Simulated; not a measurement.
# TlClO4, PBE: a self-consistent calculation at fixed positions

Program: an electronic-structure code (development build), plane waves with its own PAW datasets. The cell matches entry 1010570 of the Crystallography Open Database, at 0.974 times its volume per atom.

## Input

Lengths are in Å, energies in eV and positions fractional. Keys for the starting density, mixing and convergence are left out.

```yaml
crystal:
  lattice:
    - [0.0, 3.771993, 3.771993]
    - [3.771993, 0.0, 3.771993]
    - [3.771993, 3.771993, 0.0]
  atoms:
    - { symbol: Tl, position: [0.5, 0.5, 0.5] }
    - { symbol: Cl, position: [0.0, 0.0, 0.0] }
    - { symbol: O, position: [0.127, 0.127, 0.127] }
    - { symbol: O, position: [0.619, 0.127, 0.127] }
    - { symbol: O, position: [0.127, 0.127, 0.619] }
    - { symbol: O, position: [0.127, 0.619, 0.127] }
kpoints:
  mp_grid: { grid: [4, 4, 4], shift: [0.0, 0.0, 0.0] }
magnetization:
  spin_polarized: false
scf:
  occupations: { method: cold, width: 0.0738 }
  lower_state_search: "off"
hamiltonian:
  pseudopotentials: { kind: paw }
  xc: pbe
basis:
  ecutwfc: 420
```

## Result

- Free energy: -14782.6325 eV per cell, -2463.7721 eV per atom (its zero depends on the PAW datasets)
- Energy extrapolated to zero smearing: -14782.6325 eV per cell
- Valence electrons: 44
- k-points at the start of the run: 8
- Spin: not polarised

Electrons near each atom are the smooth valence density's integral over a sphere (radii in Å: Tl 1.40, Cl 1.28, O 0.95). The spheres may overlap, only waves up to 11 Å⁻¹ are summed, and the values aren't ionic charges.

| Atom | Electrons |
|---|---|
| Tl 1 | 11.08 |
| Cl 2 | 7.74 |
| O 3 | 5.55 |
| O 4 | 5.55 |
| O 5 | 5.55 |
| O 6 | 5.55 |

Long-wave Fourier components of the smooth valence density, as its integral over the cell times exp(-iG·r), in electrons:

| h k l | d, Å | Re | Im |
|---|---|---|---|
| 0 0 1 | 4.356 | 2.34 | -7.62 |
| 0 1 0 | 4.356 | 2.34 | -7.62 |
| 1 0 0 | 4.356 | 2.34 | -7.62 |
| 1 1 1 | 4.356 | 2.34 | 7.62 |
| 0 1 1 | 3.772 | 12.0 | 0.00 |
| 1 0 1 | 3.772 | 12.0 | 0.00 |
| 1 1 0 | 3.772 | 12.0 | 0.00 |
| 0 1 -1 | 2.667 | 8.39 | 0.00 |
| 1 0 -1 | 2.667 | 8.39 | 0.00 |
| 1 1 2 | 2.667 | 8.39 | 0.00 |
| 1 2 1 | 2.667 | 8.39 | 0.00 |
| 1 -1 0 | 2.667 | 8.39 | 0.00 |
| 2 1 1 | 2.667 | 8.39 | 0.00 |
| 0 1 2 | 2.275 | -8.00 | -4.94 |

This state isn't known to be the ground state.
